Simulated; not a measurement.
# Au2Lu2, a composed functional: a self-consistent calculation at fixed positions

Program: an electronic-structure code (development build), plane waves with its own PAW datasets. The cell is a slab in vacuum. It was generated, and needn't be a real material.

## Input

Lengths are in Å, energies in eV and positions fractional. Keys for the starting density, mixing and convergence are left out.

```yaml
crystal:
  lattice:
    - [3.403952, 0.0, 0.0]
    - [0.030216, 3.36511, 0.0]
    - [0.0, 0.0, 21.99982903]
  atoms:
    - { symbol: Au, position: [0.995106, 0.006195, 0.38636664] }
    - { symbol: Au, position: [0.970793, 0.057302, 0.53679571] }
    - { symbol: Lu, position: [0.442643, 0.533764, 0.4614684] }
    - { symbol: Lu, position: [0.47349, 0.57998, 0.61363336] }
kpoints:
  mp_grid: { grid: [5, 5, 1], shift: [0.0, 0.5, 0.0] }
magnetization:
  spin_polarized: false
scf:
  occupations: { method: fermi_dirac }
  lower_state_search: "off"
hamiltonian:
  pseudopotentials: { kind: paw }
  xc: { exchange: pbe, correlation: pbe }
efield:
  axis: 3
  dipole_correction: true
  amplitude: -0.114
basis:
  ecutwfc: 420
```

## Result

- Free energy: -55764.5036 eV per cell, -13941.1259 eV per atom (its zero depends on the PAW datasets)
- Energy extrapolated to zero smearing: -55764.4458 eV per cell
- Valence electrons: 88
- k-points at the start of the run: 13
- Spin: not polarised

Electrons near each atom are the smooth valence density's integral over a sphere (radii in Å: Au 1.40, Lu 1.40). The spheres may overlap, only waves up to 11 Å⁻¹ are summed, and the values aren't ionic charges.

| Atom | Electrons |
|---|---|
| Au 1 | 17.82 |
| Au 2 | 18.07 |
| Lu 3 | 23.02 |
| Lu 4 | 22.86 |

Long-wave Fourier components of the smooth valence density, as its integral over the cell times exp(-iG·r), in electrons:

| h k l | d, Å | Re | Im |
|---|---|---|---|
| 0 0 1 | 22.000 | -75.3 | 2.27 |
| 0 0 2 | 11.000 | 43.7 | -2.69 |
| 0 0 3 | 7.333 | -8.84 | 0.60 |
| 0 0 4 | 5.500 | -14.3 | 3.34 |
| 0 0 5 | 4.400 | 19.1 | -7.61 |
| 0 0 6 | 3.667 | -9.06 | 10.5 |
| 1 0 0 | 3.404 | -9.45 | -6.77 |
| 0 1 0 | 3.365 | -8.88 | 7.55 |
| 1 0 1 | 3.364 | 8.22 | -7.08 |
| 1 0 -1 | 3.364 | 7.97 | 19.0 |
| 0 1 1 | 3.326 | 3.93 | -17.1 |
| 0 1 -1 | 3.326 | 12.0 | 6.05 |
| 1 0 2 | 3.252 | -3.92 | 12.5 |
| 1 0 -2 | 3.252 | -5.28 | -20.4 |

This state isn't known to be the ground state.
